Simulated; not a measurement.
# Sc6RhTe2, a composed functional: a self-consistent calculation at fixed positions

Program: an electronic-structure code (development build), plane waves with its own PAW datasets. The cell is strained, with displaced atoms. It was generated, and needn't be a real material.

## Input

Lengths are in Å, energies in eV and positions fractional. Keys for the starting density, mixing and convergence are left out.

```yaml
crystal:
  lattice:
    - [4.04498, 6.73718, 0.206186]
    - [-3.868024, 6.635015, 0.178785]
    - [0.013626, 0.110524, 3.847032]
  atoms:
    - { symbol: Sc, position: [0.240788, 0.757461, 0.996554] }
    - { symbol: Sc, position: [0.789, 0.983437, 0.005925] }
    - { symbol: Sc, position: [0.02247, 0.240513, 0.015267] }
    - { symbol: Sc, position: [0.603784, 0.419128, 0.487531] }
    - { symbol: Sc, position: [0.392439, 0.991955, 0.519375] }
    - { symbol: Sc, position: [0.02196, 0.59639, 0.479] }
    - { symbol: Rh, position: [0.992998, 0.003, 0.504956] }
    - { symbol: Te, position: [0.298737, 0.368864, 0.019122] }
    - { symbol: Te, position: [0.673485, 0.658396, 0.981291] }
kpoints:
  mp_grid: { grid: [3, 3, 5], shift: [0.0, 0.5, 0.5] }
magnetization:
  spin_polarized: false
scf:
  occupations: { method: methfessel_paxton, width: 0.2152 }
  lower_state_search: "off"
hamiltonian:
  pseudopotentials: { kind: paw }
  xc: { exchange: r2scan, correlation: pbesol }
basis:
  ecutwfc: 500
```

## Result

- Free energy: -33302.7280 eV per cell, -3700.3031 eV per atom (its zero depends on the PAW datasets)
- Energy extrapolated to zero smearing: -33302.7288 eV per cell
- Valence electrons: 115
- k-points at the start of the run: 23
- Spin: not polarised

Electrons near each atom are the smooth valence density's integral over a sphere (radii in Å: Sc 1.40, Rh 1.40, Te 1.40). The spheres may overlap, only waves up to 11 Å⁻¹ are summed, and the values aren't ionic charges.

| Atom | Electrons |
|---|---|
| Sc 1 | 9.60 |
| Sc 2 | 9.60 |
| Sc 3 | 9.57 |
| Sc 4 | 9.42 |
| Sc 5 | 9.38 |
| Sc 6 | 9.57 |
| Rh 7 | 16.44 |
| Te 8 | 14.38 |
| Te 9 | 14.31 |

Long-wave Fourier components of the smooth valence density, as its integral over the cell times exp(-iG·r), in electrons:

| h k l | d, Å | Re | Im |
|---|---|---|---|
| 1 0 0 | 6.885 | 11.6 | -3.47 |
| 0 1 0 | 6.730 | 2.13 | 3.52 |
| 1 1 0 | 6.676 | 7.05 | -0.86 |
| 1 -1 0 | 3.955 | 21.2 | 3.60 |
| 2 1 0 | 3.923 | 18.3 | 9.76 |
| 0 0 1 | 3.842 | 9.69 | -1.14 |
| 1 2 0 | 3.837 | 17.2 | -1.88 |
| 2 0 0 | 3.442 | 0.79 | -2.88 |
| 1 1 1 | 3.416 | -8.52 | 0.69 |
| 1 0 1 | 3.406 | -8.03 | -3.09 |
| 0 1 1 | 3.372 | -14.4 | 3.51 |
| 0 2 0 | 3.365 | 12.6 | 1.78 |
| 2 2 0 | 3.338 | 2.35 | 1.73 |
| 1 0 -1 | 3.307 | -5.37 | 0.25 |

This state isn't known to be the ground state.
